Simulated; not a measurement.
# KBePt3, a composed functional: a self-consistent calculation at fixed positions

Program: an electronic-structure code (development build), plane waves with its own PAW datasets. The cell is a known structure type with other elements put in, at an estimated volume. It was generated, and needn't be a real material.

## Input

Lengths are in Å, energies in eV and positions fractional. Keys for the starting density, mixing and convergence are left out.

```yaml
crystal:
  lattice:
    - [4.008721, 0.0, 0.0]
    - [0.0, 4.008721, 0.0]
    - [0.0, 0.0, 4.008721]
  atoms:
    - { symbol: K, position: [0.5, 0.5, 0.5] }
    - { symbol: Be, position: [0.0, 0.0, 0.0] }
    - { symbol: Pt, position: [0.0, 0.0, 0.5] }
    - { symbol: Pt, position: [0.5, 0.0, 0.0] }
    - { symbol: Pt, position: [0.0, 0.5, 0.0] }
kpoints:
  mp_grid: { grid: [5, 5, 5], shift: [0.5, 0.5, 0.5] }
magnetization:
  spin_polarized: false
scf:
  occupations: { method: fermi_dirac, width: 0.1011 }
  lower_state_search: "off"
hamiltonian:
  pseudopotentials: { kind: paw }
  xc: { exchange: r2scan, correlation: pbe }
basis:
  ecutwfc: 500
```

## Result

- Free energy: -39237.7939 eV per cell, -7847.5588 eV per atom (its zero depends on the PAW datasets)
- Energy extrapolated to zero smearing: -39237.7553 eV per cell
- Valence electrons: 65
- k-points at the start of the run: 10
- Spin: not polarised

Electrons near each atom are the smooth valence density's integral over a sphere (radii in Å: K 1.40, Be 1.31, Pt 1.40). The spheres may overlap, only waves up to 11 Å⁻¹ are summed, and the values aren't ionic charges.

| Atom | Electrons |
|---|---|
| K 1 | 8.41 |
| Be 2 | 5.47 |
| Pt 3 | 17.44 |
| Pt 4 | 17.44 |
| Pt 5 | 17.44 |

Long-wave Fourier components of the smooth valence density, as its integral over the cell times exp(-iG·r), in electrons:

| h k l | d, Å | Re | Im |
|---|---|---|---|
| 0 0 1 | 4.009 | 8.18 | 0.00 |
| 0 1 0 | 4.009 | 8.18 | 0.00 |
| 1 0 0 | 4.009 | 8.18 | 0.00 |
| 0 1 1 | 2.835 | -4.96 | 0.00 |
| 0 1 -1 | 2.835 | -4.96 | 0.00 |
| 1 0 1 | 2.835 | -4.96 | 0.00 |
| 1 0 -1 | 2.835 | -4.96 | 0.00 |
| 1 1 0 | 2.835 | -4.96 | 0.00 |
| 1 -1 0 | 2.835 | -4.96 | 0.00 |
| 1 1 1 | 2.314 | -27.7 | 0.00 |
| 1 1 -1 | 2.314 | -27.7 | 0.00 |
| 1 -1 1 | 2.314 | -27.7 | 0.00 |
| 1 -1 -1 | 2.314 | -27.7 | 0.00 |
| 0 0 2 | 2.004 | 22.3 | 0.00 |

This state isn't known to be the ground state.
